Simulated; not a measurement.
# Ni4Si2O8, PBE +U: a self-consistent calculation at fixed positions

Program: an electronic-structure code (development build), plane waves with its own PAW datasets. The cell matches entry 9000728 of the Crystallography Open Database, at 1.006 times its volume per atom.

## Input

Lengths are in Å, energies in eV and positions fractional. Keys for the starting density, mixing and convergence are left out.

```yaml
crystal:
  lattice:
    - [0.0, 4.030835, 4.030835]
    - [4.030835, 0.0, 4.030835]
    - [4.030835, 4.030835, 0.0]
  atoms:
    - { symbol: Ni, position: [0.5, 0.5, 0.5], spin: 2.0 }
    - { symbol: Ni, position: [0.0, 0.5, 0.5], spin: 2.0 }
    - { symbol: Ni, position: [0.5, 0.5, 0.0], spin: 2.0 }
    - { symbol: Ni, position: [0.5, 0.0, 0.5], spin: 2.0 }
    - { symbol: Si, position: [0.125, 0.125, 0.125] }
    - { symbol: Si, position: [0.875, 0.875, 0.875] }
    - { symbol: O, position: [0.2439, 0.2439, 0.2439] }
    - { symbol: O, position: [0.2317, 0.7561, 0.7561] }
    - { symbol: O, position: [0.2439, 0.2439, 0.7683] }
    - { symbol: O, position: [0.7561, 0.2317, 0.7561] }
    - { symbol: O, position: [0.7683, 0.2439, 0.2439] }
    - { symbol: O, position: [0.7561, 0.7561, 0.7561] }
    - { symbol: O, position: [0.2439, 0.7683, 0.2439] }
    - { symbol: O, position: [0.7561, 0.7561, 0.2317] }
kpoints:
  mp_grid: { grid: [4, 4, 4], shift: [0.0, 0.0, 0.0] }
magnetization:
  spin_polarized: true
scf:
  occupations: { method: fermi_dirac, width: 0.0148 }
hamiltonian:
  pseudopotentials: { kind: paw }
  xc: pbe
  hubbard:
    projectors: all-electron-ortho-atomic
    sites: [{ species: Ni, l: d, u_eff: 5.8 }]
basis:
  ecutwfc: 420
```

## Result

- Free energy: -29167.3166 eV per cell, -2083.3798 eV per atom (its zero depends on the PAW datasets)
- Energy extrapolated to zero smearing: -29167.3166 eV per cell
- Valence electrons: 128
- k-points at the start of the run: 8
- Spin: collinear
- Total spin moment of the cell: about 8.0 μB

Electrons near each atom are the smooth valence density's integral over a sphere (radii in Å: Ni 1.38, Si 1.40, O 0.95). The spheres may overlap, only waves up to 11 Å⁻¹ are summed, and the values aren't ionic charges. The spin moments are the program's own, from other spheres that don't overlap.

| Atom | Electrons | Spin moment, μB |
|---|---|---|
| Ni 1 | 17.63 | 1.70 |
| Ni 2 | 17.63 | 1.70 |
| Ni 3 | 17.63 | 1.70 |
| Ni 4 | 17.63 | 1.70 |
| Si 5 | 6.64 | 0.01 |
| Si 6 | 6.64 | 0.01 |
| O 7 | 5.87 | 0.10 |
| O 8 | 5.87 | 0.10 |
| O 9 | 5.87 | 0.10 |
| O 10 | 5.87 | 0.10 |
| O 11 | 5.87 | 0.10 |
| O 12 | 5.87 | 0.10 |
| O 13 | 5.87 | 0.10 |
| O 14 | 5.87 | 0.10 |

Long-wave Fourier components of the smooth valence density, as its integral over the cell times exp(-iG·r), in electrons:

| h k l | d, Å | Re | Im |
|---|---|---|---|
| 0 0 1 | 4.654 | -25.7 | 0.00 |
| 0 1 0 | 4.654 | -25.7 | 0.00 |
| 1 0 0 | 4.654 | -25.7 | 0.00 |
| 1 1 1 | 4.654 | 25.7 | 0.00 |
| 0 1 -1 | 2.850 | 1.67 | 0.00 |
| 1 0 -1 | 2.850 | 1.67 | 0.00 |
| 1 1 2 | 2.850 | -1.67 | 0.00 |
| 1 2 1 | 2.850 | -1.67 | 0.00 |
| 1 -1 0 | 2.850 | 1.67 | 0.00 |
| 2 1 1 | 2.850 | -1.67 | 0.00 |
| 0 1 2 | 2.431 | -25.3 | 0.00 |
| 0 2 1 | 2.431 | -25.3 | 0.00 |
| 1 0 2 | 2.431 | -25.3 | 0.00 |
| 1 1 -1 | 2.431 | 25.3 | 0.00 |

This state isn't known to be the ground state.
